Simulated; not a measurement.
# I6Cs2Sn, PBE: a self-consistent calculation at fixed positions

Program: an electronic-structure code (development build), plane waves with its own PAW datasets. The cell is a crystal's, with a point defect. It was generated, and needn't be a real material.

## Input

Lengths are in Å, energies in eV and positions fractional. Keys for the starting density, mixing and convergence are left out.

```yaml
crystal:
  lattice:
    - [0.064791, 6.00613, 5.952969]
    - [5.980805, 0.126326, 5.891435]
    - [6.041069, 6.004859, 0.066062]
  atoms:
    - { symbol: I, position: [0.781871, 0.218937, 0.248344] }
    - { symbol: I, position: [0.25238, 0.76422, 0.233549] }
    - { symbol: I, position: [0.281533, 0.754988, 0.731849] }
    - { symbol: Cs, position: [0.734501, 0.231475, 0.77504] }
    - { symbol: I, position: [0.288694, 0.235139, 0.716715] }
    - { symbol: I, position: [0.768127, 0.737008, 0.212626] }
    - { symbol: Cs, position: [0.254687, 0.262408, 0.239388] }
    - { symbol: I, position: [0.755736, 0.750593, 0.770812] }
    - { symbol: Sn, position: [0.983595, 0.974956, 0.036674] }
kpoints:
  mp_grid: { grid: [3, 3, 3], shift: [0.5, 0.5, 0.0] }
magnetization:
  spin_polarized: false
scf:
  occupations: { method: fermi_dirac }
  lower_state_search: "off"
hamiltonian:
  pseudopotentials: { kind: paw }
  xc: pbe
basis:
  ecutwfc: 420
```

## Result

- Free energy: -62448.2175 eV per cell, -6938.6908 eV per atom (its zero depends on the PAW datasets)
- Energy extrapolated to zero smearing: -62448.0681 eV per cell
- Valence electrons: 134
- k-points at the start of the run: 14
- Spin: not polarised

Electrons near each atom are the smooth valence density's integral over a sphere (radii in Å: I 1.40, Cs 1.40, Sn 1.40). The spheres may overlap, only waves up to 11 Å⁻¹ are summed, and the values aren't ionic charges.

| Atom | Electrons |
|---|---|
| I 1 | 15.10 |
| I 2 | 15.07 |
| I 3 | 15.04 |
| Cs 4 | 6.70 |
| I 5 | 15.02 |
| I 6 | 15.11 |
| Cs 7 | 6.67 |
| I 8 | 14.97 |
| Sn 9 | 12.23 |

Long-wave Fourier components of the smooth valence density, as its integral over the cell times exp(-iG·r), in electrons:

| h k l | d, Å | Re | Im |
|---|---|---|---|
| 1 1 1 | 6.953 | 9.27 | -16.6 |
| 1 0 0 | 6.854 | 9.71 | 1.44 |
| 0 0 1 | 6.850 | 15.8 | -2.68 |
| 0 1 0 | 6.759 | 17.3 | 18.9 |
| 0 1 1 | 5.978 | 10.7 | 5.80 |
| 1 0 1 | 5.940 | 28.0 | -2.89 |
| 1 1 0 | 5.888 | 10.8 | 3.44 |
| 1 1 2 | 4.258 | 7.76 | 2.10 |
| 2 1 1 | 4.228 | 9.21 | -7.33 |
| 1 2 1 | 4.196 | -5.25 | -7.36 |
| 1 0 -1 | 4.194 | -3.51 | 20.4 |
| 1 -1 0 | 4.170 | 10.3 | -1.19 |
| 0 1 -1 | 4.138 | 9.44 | 9.67 |
| 1 2 2 | 3.626 | 8.23 | -1.90 |

This state isn't known to be the ground state.
